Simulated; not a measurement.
# O4Cl4Ti4, r2SCAN +U: a self-consistent calculation at fixed positions

Program: an electronic-structure code (development build), plane waves with its own PAW datasets. The cell matches entry 1534961 of the Crystallography Open Database, at 1.036 times its volume per atom.

## Input

Lengths are in Å, energies in eV and positions fractional. Keys for the starting density, mixing and convergence are left out.

```yaml
crystal:
  lattice:
    - [7.66070019, 0.0, 0.0]
    - [0.0, 3.40037155, 0.0]
    - [0.0, 0.0, 8.13924102]
  atoms:
    - { symbol: O, position: [0.375, 0.75, 0.9446] }
    - { symbol: O, position: [0.875, 0.75, 0.9446] }
    - { symbol: O, position: [0.125, 0.25, 0.0554] }
    - { symbol: O, position: [0.625, 0.25, 0.0554] }
    - { symbol: Cl, position: [0.125, 0.25, 0.66804] }
    - { symbol: Cl, position: [0.625, 0.25, 0.66804] }
    - { symbol: Cl, position: [0.375, 0.75, 0.33196] }
    - { symbol: Cl, position: [0.875, 0.75, 0.33196] }
    - { symbol: Ti, position: [0.125, 0.75, 0.88068] }
    - { symbol: Ti, position: [0.625, 0.75, 0.88068] }
    - { symbol: Ti, position: [0.375, 0.25, 0.11932] }
    - { symbol: Ti, position: [0.875, 0.25, 0.11932] }
kpoints:
  mp_grid: { grid: [3, 5, 3], shift: [0.0, 0.0, 0.5] }
magnetization:
  spin_polarized: true
scf:
  occupations: { method: fermi_dirac }
hamiltonian:
  pseudopotentials: { kind: paw }
  xc: r2scan
  hubbard:
    projectors: all-electron-ortho-atomic
    sites: [{ species: Ti, l: d, u_eff: 2.23 }]
basis:
  ecutwfc: 500
```

## Result

- Free energy: -16641.7872 eV per cell, -1386.8156 eV per atom (its zero depends on the PAW datasets)
- Energy extrapolated to zero smearing: -16641.7872 eV per cell
- Valence electrons: 100
- k-points at the start of the run: 12
- Spin: collinear
- Total spin moment of the cell: about 4.0 μB

Electrons near each atom are the smooth valence density's integral over a sphere (radii in Å: O 0.95, Cl 1.28, Ti 1.40). The spheres may overlap, only waves up to 11 Å⁻¹ are summed, and the values aren't ionic charges. The spin moments are the program's own, from other spheres that don't overlap.

| Atom | Electrons | Spin moment, μB |
|---|---|---|
| O 1 | 5.80 | -0.02 |
| O 2 | 5.80 | -0.02 |
| O 3 | 5.80 | -0.02 |
| O 4 | 5.80 | -0.02 |
| Cl 5 | 6.29 | 0.00 |
| Cl 6 | 6.29 | 0.00 |
| Cl 7 | 6.29 | 0.00 |
| Cl 8 | 6.29 | 0.00 |
| Ti 9 | 11.11 | 0.71 |
| Ti 10 | 11.11 | 0.71 |
| Ti 11 | 11.11 | 0.71 |
| Ti 12 | 11.11 | 0.71 |

Long-wave Fourier components of the smooth valence density, as its integral over the cell times exp(-iG·r), in electrons:

| h k l | d, Å | Re | Im |
|---|---|---|---|
| 0 0 1 | 8.139 | 41.0 | 0.00 |
| 0 0 2 | 4.070 | 8.46 | 0.00 |
| 2 0 1 | 3.466 | 29.6 | 0.00 |
| 2 0 -1 | 3.466 | -29.6 | 0.00 |
| 0 1 1 | 3.138 | -13.3 | 0.00 |
| 0 1 -1 | 3.138 | 13.3 | 0.00 |
| 2 0 2 | 2.789 | 5.52 | 0.00 |
| 2 0 -2 | 2.789 | -5.52 | 0.00 |
| 0 0 3 | 2.713 | 4.03 | 0.00 |
| 0 1 2 | 2.609 | -45.4 | 0.00 |
| 0 1 -2 | 2.609 | 45.4 | 0.00 |
| 2 1 0 | 2.543 | -1.50 | 0.00 |
| 2 -1 0 | 2.543 | 1.50 | 0.00 |
| 2 1 1 | 2.427 | 7.75 | 0.00 |

This state isn't known to be the ground state.
